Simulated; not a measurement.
# HfTiO3, HSE06: a self-consistent calculation at fixed positions

Program: an electronic-structure code (development build), plane waves with its own PAW datasets. The cell is a known structure type with other elements put in, at an estimated volume. It was generated, and needn't be a real material.

## Input

Lengths are in Å, energies in eV and positions fractional. Keys for the starting density, mixing and convergence are left out.

```yaml
crystal:
  lattice:
    - [3.65474044, 0.0, 0.0]
    - [0.01046006, 3.65472249, 0.0]
    - [0.01046006, 0.01043212, 3.65471351]
  atoms:
    - { symbol: Hf, position: [0.0, 0.0, 0.0] }
    - { symbol: Ti, position: [0.4893, 0.4893, 0.4893], spin: 1.0 }
    - { symbol: O, position: [0.5113, 0.5113, 0.02] }
    - { symbol: O, position: [0.02, 0.5113, 0.5113] }
    - { symbol: O, position: [0.5113, 0.02, 0.5113] }
kpoints:
  mp_grid: { grid: [5, 5, 5], shift: [0, 0, 0] }
magnetization:
  spin_polarized: true
scf:
  occupations: { method: cold, width: 0.1739 }
hamiltonian:
  pseudopotentials: { kind: paw }
  xc: hse06
basis:
  ecutwfc: 420
```

## Result

- Free energy: -19924.0501 eV per cell, -3984.8100 eV per atom (its zero depends on the PAW datasets)
- Energy extrapolated to zero smearing: -19924.0512 eV per cell
- Valence electrons: 56
- k-points at the start of the run: 19
- Spin: collinear
- Total spin moment of the cell: about 0.8 μB

Electrons near each atom are the smooth valence density's integral over a sphere (radii in Å: Hf 1.40, Ti 1.40, O 0.95). The spheres may overlap, only waves up to 11 Å⁻¹ are summed, and the values aren't ionic charges. The spin moments are the program's own, from other spheres that don't overlap.

| Atom | Electrons | Spin moment, μB |
|---|---|---|
| Hf 1 | 23.73 | 0.39 |
| Ti 2 | 14.06 | 0.06 |
| O 3 | 5.93 | 0.00 |
| O 4 | 5.93 | 0.00 |
| O 5 | 5.93 | 0.00 |

Long-wave Fourier components of the smooth valence density, as its integral over the cell times exp(-iG·r), in electrons:

| h k l | d, Å | Re | Im |
|---|---|---|---|
| 0 0 1 | 3.655 | 6.06 | -0.48 |
| 0 1 0 | 3.655 | 6.06 | -0.48 |
| 1 0 0 | 3.655 | 6.06 | -0.48 |
| 1 0 1 | 2.588 | 18.0 | 1.90 |
| 0 1 1 | 2.588 | 18.0 | 1.90 |
| 1 1 0 | 2.588 | 18.0 | 1.90 |
| 0 1 -1 | 2.581 | 17.9 | 0.00 |
| 1 0 -1 | 2.581 | 17.9 | 0.00 |
| 1 -1 0 | 2.581 | 17.9 | 0.00 |
| 1 1 1 | 2.116 | 17.4 | -3.68 |
| 1 1 -1 | 2.108 | 17.5 | -1.23 |
| 1 -1 1 | 2.108 | 17.5 | -1.23 |
| 1 -1 -1 | 2.108 | 17.5 | 1.23 |
| 0 0 2 | 1.827 | 23.1 | -0.88 |

This state isn't known to be the ground state. A hybrid can settle in a wrong state on a partly filled d or f shell, so these values are doubtful.
